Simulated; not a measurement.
# Cu2Pr2, PBE: a self-consistent calculation at fixed positions

Program: an electronic-structure code (development build), plane waves with its own PAW datasets. The cell is a known structure type with other elements put in, at an estimated volume. It was generated, and needn't be a real material.

## Input

Lengths are in Å, energies in eV and positions fractional. Keys for the starting density, mixing and convergence are left out.

```yaml
crystal:
  lattice:
    - [3.86619183, 0.0, 0.0]
    - [1.93309641, -5.32034123, 0.0]
    - [0.0, 0.0, -4.40947971]
  atoms:
    - { symbol: Cu, position: [0.0724, 0.8552, 0.25] }
    - { symbol: Cu, position: [0.9276, 0.1448, 0.75] }
    - { symbol: Pr, position: [0.36178, 0.27644, 0.25] }
    - { symbol: Pr, position: [0.63822, 0.72356, 0.75] }
kpoints:
  mp_grid: { grid: [5, 4, 4], shift: [0.5, 0.0, 0.5] }
magnetization:
  spin_polarized: true
scf:
  occupations: { method: fermi_dirac, width: 0.0102 }
hamiltonian:
  pseudopotentials: { kind: paw }
  xc: pbe
basis:
  ecutwfc: 420
```

## Result

- Free energy: -27119.8270 eV per cell, -6779.9567 eV per atom (its zero depends on the PAW datasets)
- Energy extrapolated to zero smearing: -27119.8238 eV per cell
- Valence electrons: 64
- k-points at the start of the run: 22
- Spin: collinear
- Total spin moment of the cell: about 5.2 μB

Electrons near each atom are the smooth valence density's integral over a sphere (radii in Å: Cu 1.40, Pr 1.40). The spheres may overlap, only waves up to 11 Å⁻¹ are summed, and the values aren't ionic charges. The spin moments are the program's own, from other spheres that don't overlap.

| Atom | Electrons | Spin moment, μB |
|---|---|---|
| Cu 1 | 18.59 | 0.02 |
| Cu 2 | 18.59 | 0.02 |
| Pr 3 | 10.49 | 2.22 |
| Pr 4 | 10.49 | 2.22 |

Long-wave Fourier components of the smooth valence density, as the integral over the cell of the density times exp(-iG·r), in electrons:

| h k l | d, Å | Re | Im |
|---|---|---|---|
| 0 1 0 | 5.320 | 18.1 | 0.00 |
| 1 0 0 | 3.634 | 19.1 | 0.00 |
| 1 1 0 | 3.634 | 19.1 | 0.00 |
| 0 1 1 | 3.395 | 11.3 | 0.00 |
| 0 1 -1 | 3.395 | -11.3 | 0.00 |
| 1 0 1 | 2.804 | -20.1 | 0.00 |
| 1 0 -1 | 2.804 | 20.1 | 0.00 |
| 1 1 1 | 2.804 | 20.1 | 0.00 |
| 1 1 -1 | 2.804 | -20.1 | 0.00 |
| 0 2 0 | 2.660 | -15.7 | 0.00 |
| 1 2 0 | 2.614 | 13.4 | 0.00 |
| 1 -1 0 | 2.614 | 13.4 | 0.00 |
| 0 2 1 | 2.278 | 26.3 | 0.00 |
| 0 2 -1 | 2.278 | -26.3 | 0.00 |

This state isn't known to be the ground state. An open f shell has many self-consistent states, and a run often ends in a higher one.
